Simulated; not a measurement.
# Cd3Hg3O6, r2SCAN: a self-consistent calculation at fixed positions

Program: an electronic-structure code (development build), plane waves with its own PAW datasets. The cell is a slab in vacuum. It was generated, and needn't be a real material.

## Input

Lengths are in Å, energies in eV and positions fractional. Keys for the starting density, mixing and convergence are left out.

```yaml
crystal:
  lattice:
    - [3.492293, 0.0, 0.0]
    - [1.446402, -6.531789, 0.0]
    - [0.0, 0.0, 14.975423]
  atoms:
    - { symbol: Cd, position: [0.035553, 0.042145, 0.030613] }
    - { symbol: Cd, position: [0.467389, 0.243163, 0.216201] }
    - { symbol: Cd, position: [0.900687, 0.461088, 0.397714] }
    - { symbol: Hg, position: [0.608203, 0.572165, 0.046949] }
    - { symbol: Hg, position: [0.950207, 0.769437, 0.219355] }
    - { symbol: Hg, position: [0.351646, 0.975807, 0.386097] }
    - { symbol: O, position: [0.685563, 0.938943, 0.124914] }
    - { symbol: O, position: [0.062584, 0.202397, 0.301849] }
    - { symbol: O, position: [0.446182, 0.414723, 0.473545] }
    - { symbol: O, position: [0.934472, 0.36191, 0.129749] }
    - { symbol: O, position: [0.311907, 0.54764, 0.295186] }
    - { symbol: O, position: [0.756963, 0.769567, 0.462937] }
kpoints:
  mp_grid: { grid: [5, 3, 1], shift: [0.0, 0.0, 0.0] }
magnetization:
  spin_polarized: false
scf:
  occupations: { method: fermi_dirac }
  lower_state_search: "off"
hamiltonian:
  pseudopotentials: { kind: paw }
  xc: r2scan
basis:
  ecutwfc: 500
```

## Result

- Free energy: -69685.7397 eV per cell, -5807.1450 eV per atom (its zero depends on the PAW datasets)
- Energy extrapolated to zero smearing: -69685.5828 eV per cell
- Valence electrons: 156
- k-points at the start of the run: 8
- Spin: not polarised

Electrons near each atom are the smooth valence density's integral over a sphere (radii in Å: Cd 1.40, Hg 1.40, O 0.95). The spheres may overlap, only waves up to 11 Å⁻¹ are summed, and the values aren't ionic charges.

| Atom | Electrons |
|---|---|
| Cd 1 | 18.58 |
| Cd 2 | 18.88 |
| Cd 3 | 18.86 |
| Hg 4 | 18.57 |
| Hg 5 | 18.81 |
| Hg 6 | 18.60 |
| O 7 | 5.70 |
| O 8 | 5.70 |
| O 9 | 5.44 |
| O 10 | 5.59 |
| O 11 | 5.58 |
| O 12 | 5.41 |

Long-wave Fourier components of the smooth valence density, as its integral over the cell times exp(-iG·r), in electrons:

| h k l | d, Å | Re | Im |
|---|---|---|---|
| 0 0 1 | 14.975 | 8.26 | -94.5 |
| 0 0 2 | 7.488 | 7.14 | 3.53 |
| 0 1 0 | 6.532 | -2.12 | -2.08 |
| 0 1 1 | 5.987 | 5.15 | 1.68 |
| 0 1 -1 | 5.987 | 13.7 | 0.33 |
| 0 0 3 | 4.992 | 12.2 | -31.0 |
| 0 1 2 | 4.922 | -1.05 | 3.61 |
| 0 1 -2 | 4.922 | -4.20 | 9.89 |
| 0 1 3 | 3.966 | 9.44 | 3.12 |
| 0 1 -3 | 3.966 | 1.68 | -5.00 |
| 0 0 4 | 3.744 | 10.5 | 7.69 |
| 1 0 0 | 3.410 | 6.57 | 7.31 |
| 1 1 0 | 3.333 | -6.91 | -12.5 |
| 1 0 1 | 3.325 | 5.20 | 6.03 |

This state isn't known to be the ground state.
